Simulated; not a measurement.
# Ge2Cu4Se8Cd2, PBE: a self-consistent calculation at fixed positions

Program: an electronic-structure code (development build), plane waves with its own PAW datasets. The cell is a slab in vacuum. It was generated, and needn't be a real material.

## Input

Lengths are in Å, energies in eV and positions fractional. Keys for the starting density, mixing and convergence are left out.

```yaml
crystal:
  lattice:
    - [6.617054, 0.0, 0.0]
    - [2.295176, -5.127519, 0.0]
    - [0.0, 0.0, 27.12063096]
  atoms:
    - { symbol: Ge, position: [0.927972, 0.554087, 0.34438436] }
    - { symbol: Ge, position: [0.500636, 0.776415, 0.53172105] }
    - { symbol: Cu, position: [0.324177, 0.830804, 0.39102704] }
    - { symbol: Cu, position: [0.901355, 0.057309, 0.57639569] }
    - { symbol: Cu, position: [0.107721, 0.467309, 0.48865343] }
    - { symbol: Cu, position: [0.660601, 0.697106, 0.67139909] }
    - { symbol: Se, position: [0.381637, 0.599096, 0.46648344] }
    - { symbol: Se, position: [0.951996, 0.806276, 0.65292316] }
    - { symbol: Se, position: [0.040105, 0.259947, 0.40715074] }
    - { symbol: Se, position: [0.614354, 0.497186, 0.59899698] }
    - { symbol: Se, position: [0.613383, 0.931891, 0.36584269] }
    - { symbol: Se, position: [0.200708, 0.140329, 0.54950289] }
    - { symbol: Se, position: [0.225639, 0.625228, 0.32860092] }
    - { symbol: Se, position: [0.804141, 0.830718, 0.51423553] }
    - { symbol: Cd, position: [0.709052, 0.170852, 0.43983824] }
    - { symbol: Cd, position: [0.281776, 0.374707, 0.6235807] }
kpoints:
  mp_grid: { grid: [3, 4, 1], shift: [0.0, 0.0, 0.0] }
magnetization:
  spin_polarized: false
scf:
  occupations: { method: fermi_dirac }
hamiltonian:
  pseudopotentials: { kind: paw }
  xc: pbe
basis:
  ecutwfc: 420
efield:
  axis: 3
  dipole_correction: true
  amplitude: -0.035
```

## Result

- Free energy: -95352.7709 eV per cell, -5959.5482 eV per atom (its zero depends on the PAW datasets)
- Energy extrapolated to zero smearing: -95352.7009 eV per cell
- Valence electrons: 272
- k-points at the start of the run: 7
- Spin: not polarised

Electrons near each atom are the smooth valence density's integral over a sphere (radii in Å: Ge 1.40, Cu 1.40, Se 1.40, Cd 1.40). The spheres may overlap, only waves up to 11 Å⁻¹ are summed, and the values aren't ionic charges.

| Atom | Electrons |
|---|---|
| Ge 1 | 13.16 |
| Ge 2 | 13.48 |
| Cu 3 | 18.77 |
| Cu 4 | 18.65 |
| Cu 5 | 18.72 |
| Cu 6 | 18.34 |
| Se 7 | 15.27 |
| Se 8 | 15.03 |
| Se 9 | 15.17 |
| Se 10 | 15.19 |
| Se 11 | 15.08 |
| Se 12 | 15.31 |
| Se 13 | 15.13 |
| Se 14 | 15.34 |
| Cd 15 | 18.78 |
| Cd 16 | 18.69 |

Long-wave Fourier components of the smooth valence density, as its integral over the cell times exp(-iG·r), in electrons:

| h k l | d, Å | Re | Im |
|---|---|---|---|
| 0 0 1 | 27.121 | -213 | 0.51 |
| 0 0 2 | 13.560 | 82.4 | -0.76 |
| 0 0 3 | 9.040 | 27.0 | 1.12 |
| 0 0 4 | 6.780 | -54.7 | -2.52 |
| 1 0 0 | 6.040 | 8.43 | -0.91 |
| 1 0 1 | 5.895 | -27.4 | 0.33 |
| 1 0 -1 | 5.895 | 14.7 | 5.16 |
| 1 0 2 | 5.517 | 22.9 | -6.73 |
| 1 0 -2 | 5.517 | -18.3 | -4.95 |
| 0 0 5 | 5.424 | 16.6 | 5.31 |
| 0 1 0 | 5.128 | -13.9 | 34.3 |
| 1 1 0 | 5.059 | -11.5 | 4.95 |
| 0 1 1 | 5.038 | 5.69 | -17.7 |
| 0 1 -1 | 5.038 | 5.19 | -13.4 |

This state isn't known to be the ground state.
